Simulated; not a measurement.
# Os4Se8, PBEsol +U: a self-consistent calculation at fixed positions

Program: an electronic-structure code (development build), plane waves with its own PAW datasets. The cell is a slab in vacuum. It was generated, and needn't be a real material.

## Input

Lengths are in Å, energies in eV and positions fractional. Keys for the starting density, mixing and convergence are left out.

```yaml
crystal:
  lattice:
    - [5.780394, 0.0, 0.0]
    - [0.020535, -5.801816, 0.0]
    - [0.0, 0.0, 16.795853]
  atoms:
    - { symbol: Os, position: [0.016663, 0.978903, 0.024629] }
    - { symbol: Os, position: [0.51506, 0.002387, 0.188097] }
    - { symbol: Os, position: [0.040442, 0.491601, 0.193602] }
    - { symbol: Os, position: [0.447289, 0.512808, 0.020309] }
    - { symbol: Se, position: [0.384621, 0.390598, 0.155467] }
    - { symbol: Se, position: [0.85958, 0.581298, 0.056976] }
    - { symbol: Se, position: [0.623579, 0.099139, 0.325911] }
    - { symbol: Se, position: [0.097651, 0.897012, 0.234876] }
    - { symbol: Se, position: [0.59157, 0.604755, 0.22665] }
    - { symbol: Se, position: [0.111029, 0.379639, 0.332414] }
    - { symbol: Se, position: [0.408359, 0.865125, 0.062869] }
    - { symbol: Se, position: [0.84829, 0.093292, 0.156471] }
kpoints:
  mp_grid: { grid: [3, 3, 1], shift: [0.5, 0.0, 0.0] }
magnetization:
  spin_polarized: false
scf:
  occupations: { method: fermi_dirac }
  lower_state_search: "off"
hamiltonian:
  pseudopotentials: { kind: paw }
  xc: pbesol
  hubbard: { projectors: atomic, sites: [{ species: Os, l: d, u_eff: 1.69 }] }
basis:
  ecutwfc: 420
```

## Result

- Free energy: -88380.7695 eV per cell, -7365.0641 eV per atom (its zero depends on the PAW datasets)
- Energy extrapolated to zero smearing: -88380.6342 eV per cell
- Valence electrons: 192
- k-points at the start of the run: 5
- Spin: not polarised

Electrons near each atom are the smooth valence density's integral over a sphere (radii in Å: Os 1.40, Se 1.40). The spheres may overlap, only waves up to 11 Å⁻¹ are summed, and the values aren't ionic charges.

| Atom | Electrons |
|---|---|
| Os 1 | 14.68 |
| Os 2 | 15.66 |
| Os 3 | 15.21 |
| Os 4 | 14.99 |
| Se 5 | 16.02 |
| Se 6 | 15.04 |
| Se 7 | 14.79 |
| Se 8 | 15.20 |
| Se 9 | 15.41 |
| Se 10 | 14.75 |
| Se 11 | 15.62 |
| Se 12 | 15.89 |

Eigenvalues of the Hubbard occupation matrices (for one spin):

- Os 1 5d: 0.60 0.61 0.85 0.92 0.93
- Os 2 5d: 0.72 0.74 0.87 0.90 0.91
- Os 3 5d: 0.69 0.71 0.85 0.86 0.92
- Os 4 5d: 0.60 0.67 0.87 0.91 0.93

Long-wave Fourier components of the smooth valence density, as the integral over the cell of the density times exp(-iG·r), in electrons:

| h k l | d, Å | Re | Im |
|---|---|---|---|
| 0 0 1 | 16.796 | 78.0 | -130 |
| 0 0 2 | 8.398 | -28.5 | -58.6 |
| 0 1 0 | 5.802 | -0.85 | 1.97 |
| 1 0 0 | 5.780 | -4.48 | -2.16 |
| 0 0 3 | 5.599 | 2.93 | -2.00 |
| 0 1 1 | 5.484 | -9.40 | 18.3 |
| 0 1 -1 | 5.484 | 3.61 | 21.6 |
| 1 0 1 | 5.466 | -4.79 | 1.03 |
| 1 0 -1 | 5.466 | -5.37 | -4.72 |
| 0 1 2 | 4.773 | 10.9 | 15.8 |
| 0 1 -2 | 4.773 | -19.6 | 13.9 |
| 1 0 2 | 4.761 | 0.76 | 4.53 |
| 1 0 -2 | 4.761 | -1.36 | -9.09 |
| 0 0 4 | 4.199 | 17.4 | -8.51 |

This state isn't known to be the ground state.
